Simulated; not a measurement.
# F8Ba2Au2, PBE: a self-consistent calculation at fixed positions

Program: an electronic-structure code (development build), plane waves with its own PAW datasets. The cell is a known structure type with other elements put in, then strained and with its atoms displaced. It was generated, and needn't be a real material.

## Input

Lengths are in Å, energies in eV and positions fractional. Keys for the starting density, mixing and convergence are left out.

```yaml
crystal:
  lattice:
    - [0.005629, 5.961388, -0.016163]
    - [5.886195, 0.005629, 0.008565]
    - [2.937776, 2.998863, -5.597427]
  atoms:
    - { symbol: F, position: [0.78136, 0.291402, 0.769983] }
    - { symbol: F, position: [0.26535, 0.44247, 0.777041] }
    - { symbol: F, position: [0.453907, 0.93851, 0.772155] }
    - { symbol: F, position: [0.955869, 0.78906, 0.771713] }
    - { symbol: F, position: [0.709076, 0.552617, 0.238144] }
    - { symbol: F, position: [0.210854, 0.725938, 0.232313] }
    - { symbol: F, position: [0.065596, 0.212804, 0.217474] }
    - { symbol: F, position: [0.552411, 0.059609, 0.247689] }
    - { symbol: Ba, position: [0.243975, 0.23951, 0.498671] }
    - { symbol: Ba, position: [0.750787, 0.741668, 0.500333] }
    - { symbol: Au, position: [0.501844, 0.006307, 0.016388] }
    - { symbol: Au, position: [0.006225, 0.488666, 0.003627] }
kpoints:
  mp_grid: { grid: [4, 4, 3], shift: [0.0, 0.0, 0.5] }
magnetization:
  spin_polarized: false
scf:
  occupations: { method: gaussian, width: 0.0144 }
  lower_state_search: "off"
hamiltonian:
  pseudopotentials: { kind: paw }
  xc: pbe
basis:
  ecutwfc: 420
```

## Result

- Free energy: -44666.9935 eV per cell, -3722.2495 eV per atom (its zero depends on the PAW datasets)
- Energy extrapolated to zero smearing: -44666.9926 eV per cell
- Valence electrons: 114
- k-points at the start of the run: 26
- Spin: not polarised

Electrons near each atom are the smooth valence density's integral over a sphere (radii in Å: F 0.96, Ba 1.40, Au 1.40). The spheres may overlap, only waves up to 11 Å⁻¹ are summed, and the values aren't ionic charges.

| Atom | Electrons |
|---|---|
| F 1 | 6.78 |
| F 2 | 6.85 |
| F 3 | 6.72 |
| F 4 | 6.75 |
| F 5 | 6.74 |
| F 6 | 6.77 |
| F 7 | 6.81 |
| F 8 | 6.79 |
| Ba 9 | 7.39 |
| Ba 10 | 7.39 |
| Au 11 | 18.43 |
| Au 12 | 18.72 |

Long-wave Fourier components of the smooth valence density, as its integral over the cell times exp(-iG·r), in electrons:

| h k l | d, Å | Re | Im |
|---|---|---|---|
| 0 0 1 | 5.593 | 24.8 | -2.13 |
| 1 0 1 | 5.273 | 0.57 | 0.85 |
| 1 0 0 | 5.249 | 0.58 | -1.10 |
| 0 1 0 | 5.215 | 0.48 | -1.68 |
| 0 1 1 | 5.203 | -0.86 | -3.91 |
| 1 1 1 | 4.192 | -29.0 | 2.02 |
| 1 -1 0 | 4.184 | -29.7 | -0.01 |
| 1 -1 1 | 3.360 | -35.6 | 2.53 |
| 1 1 2 | 3.358 | -36.2 | 1.81 |
| 1 1 0 | 3.352 | -35.3 | -0.68 |
| 1 -1 -1 | 3.341 | -32.5 | 1.74 |
| 1 0 2 | 3.169 | -0.17 | -0.14 |
| 0 1 -1 | 3.154 | -0.02 | -0.30 |
| 1 0 -1 | 3.154 | 1.20 | -3.12 |

This state isn't known to be the ground state.
